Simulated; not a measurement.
# Cu2S2Fe2O2Ni, PBE: a self-consistent calculation at fixed positions

Program: an electronic-structure code (development build), plane waves with its own PAW datasets. The cell is a crystal's, with a point defect. It was generated, and needn't be a real material.

## Input

Lengths are in Å, energies in eV and positions fractional. Keys for the starting density, mixing and convergence are left out.

```yaml
crystal:
  lattice:
    - [3.900565, 0.018176, -0.008474]
    - [0.018176, 3.860381, 0.004313]
    - [-0.019167, 0.009755, 8.82663]
  atoms:
    - { symbol: Cu, position: [0.727278, 0.234522, 0.51036], spin: 1.0 }
    - { symbol: Cu, position: [0.254625, 0.724695, 0.508703], spin: -1.0 }
    - { symbol: S, position: [0.227143, 0.255132, 0.349262], spin: 0.0 }
    - { symbol: S, position: [0.754469, 0.73702, 0.661384], spin: 0.0 }
    - { symbol: Fe, position: [0.294241, 0.73756, 0.003495], spin: 4.0 }
    - { symbol: Fe, position: [0.772944, 0.248721, 0.991821], spin: -4.0 }
    - { symbol: O, position: [0.255021, 0.254197, 0.934764], spin: 0.0 }
    - { symbol: O, position: [0.731294, 0.767435, 0.071654], spin: 0.0 }
    - { symbol: Ni, position: [0.171933, 0.279441, 0.737656], spin: 2.0 }
kpoints:
  mp_grid: { grid: [5, 5, 2], shift: [0.5, 0.0, 0.0] }
magnetization:
  spin_polarized: true
scf:
  occupations: { method: gaussian, width: 0.2891 }
hamiltonian:
  pseudopotentials: { kind: paw }
  xc: pbe
basis:
  ecutwfc: 420
```

## Result

- Free energy: -30987.2784 eV per cell, -3443.0309 eV per atom (its zero depends on the PAW datasets)
- Energy extrapolated to zero smearing: -30987.1212 eV per cell
- Valence electrons: 112
- k-points at the start of the run: 26
- Spin: collinear
- Total spin moment of the cell: about -8.9 μB

Electrons near each atom are the smooth valence density's integral over a sphere (radii in Å: Cu 1.40, S 1.32, Fe 1.40, O 0.95, Ni 1.38). The spheres may overlap, only waves up to 11 Å⁻¹ are summed, and the values aren't ionic charges. The spin moments are the program's own, from other spheres that don't overlap.

| Atom | Electrons | Spin moment, μB |
|---|---|---|
| Cu 1 | 18.73 | -0.07 |
| Cu 2 | 18.72 | -0.07 |
| S 3 | 5.28 | -0.08 |
| S 4 | 5.40 | -0.10 |
| Fe 5 | 15.86 | -3.05 |
| Fe 6 | 15.66 | -3.18 |
| O 7 | 5.82 | -0.26 |
| O 8 | 5.69 | -0.33 |
| Ni 9 | 17.81 | -0.71 |

Long-wave Fourier components of the smooth valence density, as its integral over the cell times exp(-iG·r), in electrons:

| h k l | d, Å | Re | Im |
|---|---|---|---|
| 0 0 1 | 8.827 | -3.06 | 19.8 |
| 0 0 2 | 4.413 | 47.7 | -5.59 |
| 1 0 0 | 3.900 | 2.54 | -13.0 |
| 0 1 0 | 3.860 | -4.64 | -14.9 |
| 1 0 -1 | 3.573 | -10.8 | -5.10 |
| 1 0 1 | 3.562 | 9.85 | 8.37 |
| 0 1 1 | 3.540 | 14.8 | -1.76 |
| 0 1 -1 | 3.534 | -13.0 | 4.46 |
| 0 0 3 | 2.942 | 4.34 | -7.54 |
| 1 0 -2 | 2.929 | -18.7 | 10.9 |
| 1 0 2 | 2.916 | -2.79 | 11.3 |
| 0 1 2 | 2.909 | 11.5 | 12.4 |
| 0 1 -2 | 2.902 | -9.25 | 12.1 |
| 1 1 0 | 2.757 | 23.4 | -2.55 |

This state isn't known to be the ground state.
